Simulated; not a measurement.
# Cu2S2Fe2O2, PBE: a self-consistent calculation at fixed positions

Program: an electronic-structure code (development build), plane waves with its own PAW datasets. The cell is strained, with displaced atoms. It was generated, and needn't be a real material.

## Input

Lengths are in Å, energies in eV and positions fractional. Keys for the starting density, mixing and convergence are left out.

```yaml
crystal:
  lattice:
    - [3.877994, 0.001789, 0.000942]
    - [0.001789, 3.882923, -0.004855]
    - [0.00213, -0.010982, 8.777297]
  atoms:
    - { symbol: Cu, position: [0.755928, 0.252271, 0.495627] }
    - { symbol: Cu, position: [0.259394, 0.732329, 0.503534] }
    - { symbol: S, position: [0.257725, 0.250439, 0.342683] }
    - { symbol: S, position: [0.749056, 0.750527, 0.652821] }
    - { symbol: Fe, position: [0.260734, 0.744267, 0.001692] }
    - { symbol: Fe, position: [0.741978, 0.236432, 0.996811] }
    - { symbol: O, position: [0.255883, 0.241658, 0.923929] }
    - { symbol: O, position: [0.749424, 0.743659, 0.077726] }
kpoints:
  mp_grid: { grid: [5, 5, 2], shift: [0.5, 0.0, 0.5] }
magnetization:
  spin_polarized: false
scf:
  occupations: { method: fermi_dirac }
  lower_state_search: "off"
hamiltonian:
  pseudopotentials: { kind: paw }
  xc: pbe
basis:
  ecutwfc: 420
```

## Result

- Free energy: -25146.1149 eV per cell, -3143.2644 eV per atom (its zero depends on the PAW datasets)
- Energy extrapolated to zero smearing: -25145.8831 eV per cell
- Valence electrons: 94
- k-points at the start of the run: 25
- Spin: not polarised

Electrons near each atom are the smooth valence density's integral over a sphere (radii in Å: Cu 1.40, S 1.32, Fe 1.40, O 0.95). The spheres may overlap, only waves up to 11 Å⁻¹ are summed, and the values aren't ionic charges.

| Atom | Electrons |
|---|---|
| Cu 1 | 18.63 |
| Cu 2 | 18.64 |
| S 3 | 5.27 |
| S 4 | 5.29 |
| Fe 5 | 15.58 |
| Fe 6 | 15.59 |
| O 7 | 5.56 |
| O 8 | 5.55 |

Long-wave Fourier components of the smooth valence density, as its integral over the cell times exp(-iG·r), in electrons:

| h k l | d, Å | Re | Im |
|---|---|---|---|
| 0 0 1 | 8.777 | -2.04 | -0.10 |
| 0 0 2 | 4.389 | 62.4 | 0.28 |
| 0 1 0 | 3.883 | -1.31 | -0.06 |
| 1 0 0 | 3.878 | -2.28 | 0.04 |
| 0 1 -1 | 3.554 | 3.94 | -0.19 |
| 1 0 1 | 3.548 | -1.73 | -0.10 |
| 0 1 1 | 3.548 | 1.30 | 0.25 |
| 1 0 -1 | 3.547 | -0.68 | -0.11 |
| 0 0 3 | 2.926 | -0.52 | 0.28 |
| 0 1 -2 | 2.912 | -15.0 | -0.41 |
| 1 0 2 | 2.907 | 7.84 | -0.08 |
| 1 0 -2 | 2.905 | -11.2 | 0.22 |
| 0 1 2 | 2.905 | 12.5 | 0.43 |
| 1 1 0 | 2.745 | 36.6 | 1.00 |

This state isn't known to be the ground state.
